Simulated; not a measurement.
# Cu2S2, r2SCAN: a self-consistent calculation at fixed positions

Program: an electronic-structure code (development build), plane waves with its own PAW datasets. The cell is a known structure type with other elements put in, at an estimated volume. It was generated, and needn't be a real material.

## Input

Lengths are in Å, energies in eV and positions fractional. Keys for the starting density, mixing and convergence are left out.

```yaml
crystal:
  lattice:
    - [5.01450985, 2.50725492, 2.50725492]
    - [2.50725492, 5.01450985, 2.50725492]
    - [2.50725492, 2.50725492, 5.01450985]
  atoms:
    - { symbol: Cu, position: [0.0, 0.0, 0.0], spin: 1.0 }
    - { symbol: Cu, position: [0.5, 0.5, 0.5], spin: 1.0 }
    - { symbol: S, position: [0.25, 0.25, 0.25] }
    - { symbol: S, position: [0.75, 0.75, 0.75] }
kpoints:
  mp_grid: { grid: [6, 6, 6], shift: [0.0, 0.0, 0.0] }
magnetization:
  spin_polarized: true
scf:
  occupations: { method: gaussian, width: 0.0432 }
hamiltonian:
  pseudopotentials: { kind: paw }
  xc: r2scan
basis:
  ecutwfc: 500
```

## Result

- Free energy: -15074.6100 eV per cell, -3768.6525 eV per atom (its zero depends on the PAW datasets)
- Energy extrapolated to zero smearing: -15074.6083 eV per cell
- Valence electrons: 50
- k-points at the start of the run: 32
- Spin: collinear
- Total spin moment of the cell: about 0.1 μB

Electrons near each atom are the smooth valence density's integral over a sphere (radii in Å: Cu 1.40, S 1.32). The spheres may overlap, only waves up to 11 Å⁻¹ are summed, and the values aren't ionic charges. The spin moments are the program's own, from other spheres that don't overlap.

| Atom | Electrons | Spin moment, μB |
|---|---|---|
| Cu 1 | 18.42 | 0.03 |
| Cu 2 | 18.42 | 0.03 |
| S 3 | 5.33 | 0.02 |
| S 4 | 5.33 | 0.02 |

Long-wave Fourier components of the smooth valence density, as its integral over the cell times exp(-iG·r), in electrons:

| h k l | d, Å | Re | Im |
|---|---|---|---|
| 0 1 1 | 2.895 | 23.7 | 0.00 |
| 1 0 1 | 2.895 | 23.7 | 0.00 |
| 1 1 0 | 2.895 | 23.7 | 0.00 |
| 2 2 2 | 2.895 | 23.7 | 0.00 |
| 2 1 1 | 2.507 | 30.0 | 0.00 |
| 1 1 2 | 2.507 | 30.0 | 0.00 |
| 1 2 1 | 2.507 | 30.0 | 0.00 |
| 1 0 -1 | 1.773 | 21.3 | 0.00 |
| 0 1 -1 | 1.773 | 21.3 | 0.00 |
| 1 -1 0 | 1.773 | 21.3 | 0.00 |
| 3 2 3 | 1.773 | 21.3 | 0.00 |
| 2 3 3 | 1.773 | 21.3 | 0.00 |
| 3 3 2 | 1.773 | 21.3 | 0.00 |
| 0 0 2 | 1.512 | 17.5 | 0.00 |

This state isn't known to be the ground state.
